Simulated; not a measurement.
# Y2Ru3ScSi4, r2SCAN: a self-consistent calculation at fixed positions

Program: an electronic-structure code (development build), plane waves with its own PAW datasets. The cell is a crystal's, with a point defect. It was generated, and needn't be a real material.

## Input

Lengths are in Å, energies in eV and positions fractional. Keys for the starting density, mixing and convergence are left out.

```yaml
crystal:
  lattice:
    - [-2.234235, 2.174157, 4.932962]
    - [4.394834, -0.006489, -0.029258]
    - [2.221256, 6.546294, -4.948998]
  atoms:
    - { symbol: "Y", position: [0.991863, 0.989498, 0.992741] }
    - { symbol: "Y", position: [0.507449, 0.011985, 0.494048] }
    - { symbol: Ru, position: [0.112452, 0.241891, 0.617262] }
    - { symbol: Sc, position: [0.615624, 0.263819, 0.110734] }
    - { symbol: Ru, position: [0.402676, 0.734163, 0.86737] }
    - { symbol: Ru, position: [0.881995, 0.787907, 0.361798] }
    - { symbol: Si, position: [0.084126, 0.401204, 0.325642] }
    - { symbol: Si, position: [0.526055, 0.383216, 0.806] }
    - { symbol: Si, position: [0.42751, 0.592241, 0.196581] }
    - { symbol: Si, position: [0.930663, 0.624694, 0.70585] }
kpoints:
  mp_grid: { grid: [4, 5, 3], shift: [0.5, 0.5, 0.0] }
magnetization:
  spin_polarized: false
scf:
  occupations: { method: gaussian, width: 0.0436 }
  lower_state_search: "off"
hamiltonian:
  pseudopotentials: { kind: paw }
  xc: r2scan
basis:
  ecutwfc: 500
```

## Result

- Free energy: -30094.3297 eV per cell, -3009.4330 eV per atom (its zero depends on the PAW datasets)
- Energy extrapolated to zero smearing: -30094.3272 eV per cell
- Valence electrons: 97
- k-points at the start of the run: 30
- Spin: not polarised

Electrons near each atom are the smooth valence density's integral over a sphere (radii in Å: Y 1.40, Ru 1.40, Sc 1.40, Si 1.40). The spheres may overlap, only waves up to 11 Å⁻¹ are summed, and the values aren't ionic charges.

| Atom | Electrons |
|---|---|
| Y 1 | 8.75 |
| Y 2 | 8.71 |
| Ru 3 | 15.21 |
| Sc 4 | 9.84 |
| Ru 5 | 15.31 |
| Ru 6 | 15.13 |
| Si 7 | 3.71 |
| Si 8 | 3.99 |
| Si 9 | 3.60 |
| Si 10 | 3.39 |

Long-wave Fourier components of the smooth valence density, as its integral over the cell times exp(-iG·r), in electrons:

| h k l | d, Å | Re | Im |
|---|---|---|---|
| 0 0 1 | 7.984 | -3.12 | 3.51 |
| 1 0 0 | 5.234 | 2.12 | -1.62 |
| 1 0 -1 | 4.922 | -31.7 | 3.84 |
| 1 -1 -1 | 4.033 | 11.4 | 2.53 |
| 0 1 0 | 3.993 | 9.10 | 3.79 |
| 0 0 2 | 3.992 | 7.13 | 5.93 |
| 1 0 1 | 3.981 | 4.54 | -3.56 |
| 1 -1 0 | 3.861 | 8.37 | 6.01 |
| 0 1 1 | 3.834 | -0.54 | 2.52 |
| 1 0 -2 | 3.594 | 2.81 | 4.07 |
| 1 -1 -2 | 3.386 | -0.10 | -0.43 |
| 0 1 -1 | 3.356 | -5.88 | 5.61 |
| 1 -1 1 | 3.100 | -20.1 | -2.27 |
| 0 1 2 | 3.091 | -20.7 | -3.01 |

This state isn't known to be the ground state.
